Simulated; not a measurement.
# Ag2Sb2S4, PBE with spin-orbit coupling: a self-consistent calculation at fixed positions

Program: an electronic-structure code (development build), plane waves with its own PAW datasets. The cell is a known structure type with other elements put in, at an estimated volume. It was generated, and needn't be a real material.

## Input

Lengths are in Å, energies in eV and positions fractional. Keys for the starting density, mixing and convergence are left out.

```yaml
crystal:
  lattice:
    - [0.0, 5.946413, 0.0]
    - [5.946413, 0.0, 0.0]
    - [2.973207, 2.973207, -5.319632]
  atoms:
    - { symbol: Ag, position: [0.0, 0.0, 0.0] }
    - { symbol: Ag, position: [0.75, 0.25, 0.5] }
    - { symbol: Sb, position: [0.5, 0.5, 0.0] }
    - { symbol: Sb, position: [0.25, 0.75, 0.5] }
    - { symbol: S, position: [0.375, 0.429, 0.75] }
    - { symbol: S, position: [0.571, 0.125, 0.25] }
    - { symbol: S, position: [0.875, 0.821, 0.75] }
    - { symbol: S, position: [0.179, 0.625, 0.25] }
kpoints:
  mp_grid: { grid: [4, 4, 4], shift: [0.0, 0.0, 0.0] }
magnetization:
  noncollinear: true
  spin_orbit: true
scf:
  occupations: { method: fermi_dirac }
hamiltonian:
  pseudopotentials: { kind: paw_fr }
  xc: pbe
basis:
  ecutwfc: 420
```

## Result

- Free energy: -31763.3670 eV per cell, -3970.4209 eV per atom (its zero depends on the PAW datasets)
- Energy extrapolated to zero smearing: -31763.3274 eV per cell
- Valence electrons: 92
- k-points at the start of the run: 13
- Spin: spinor wavefunctions, with every site's spin moment under 0.01 μB

Electrons near each atom are the smooth valence density's integral over a sphere (radii in Å: Ag 1.40, Sb 1.40, S 1.32). The spheres may overlap, only waves up to 11 Å⁻¹ are summed, and the values aren't ionic charges.

| Atom | Electrons |
|---|---|
| Ag 1 | 17.90 |
| Ag 2 | 17.90 |
| Sb 3 | 13.55 |
| Sb 4 | 13.55 |
| S 5 | 5.57 |
| S 6 | 5.57 |
| S 7 | 5.57 |
| S 8 | 5.57 |

Long-wave Fourier components of the smooth valence density, as the integral over the cell of the density times exp(-iG·r), in electrons:

| h k l | d, Å | Re | Im |
|---|---|---|---|
| 0 1 0 | 5.191 | 2.10 | -2.10 |
| 1 0 0 | 5.191 | 2.10 | 2.10 |
| 0 1 1 | 5.191 | 2.10 | 2.10 |
| 1 0 1 | 5.191 | 2.10 | -2.10 |
| 1 1 0 | 3.299 | 45.9 | 11.5 |
| 1 -1 1 | 3.299 | 45.9 | 11.5 |
| 1 -1 -1 | 3.299 | 45.9 | -11.5 |
| 1 1 2 | 3.299 | 45.9 | -11.5 |
| 0 1 -1 | 3.046 | 5.14 | 5.14 |
| 1 0 -1 | 3.046 | 5.14 | -5.14 |
| 0 1 2 | 3.046 | 5.14 | -5.14 |
| 1 0 2 | 3.046 | 5.14 | 5.14 |
| 0 2 1 | 2.973 | 33.5 | 0.00 |
| 2 0 1 | 2.973 | 33.5 | 0.00 |

This state isn't known to be the ground state.
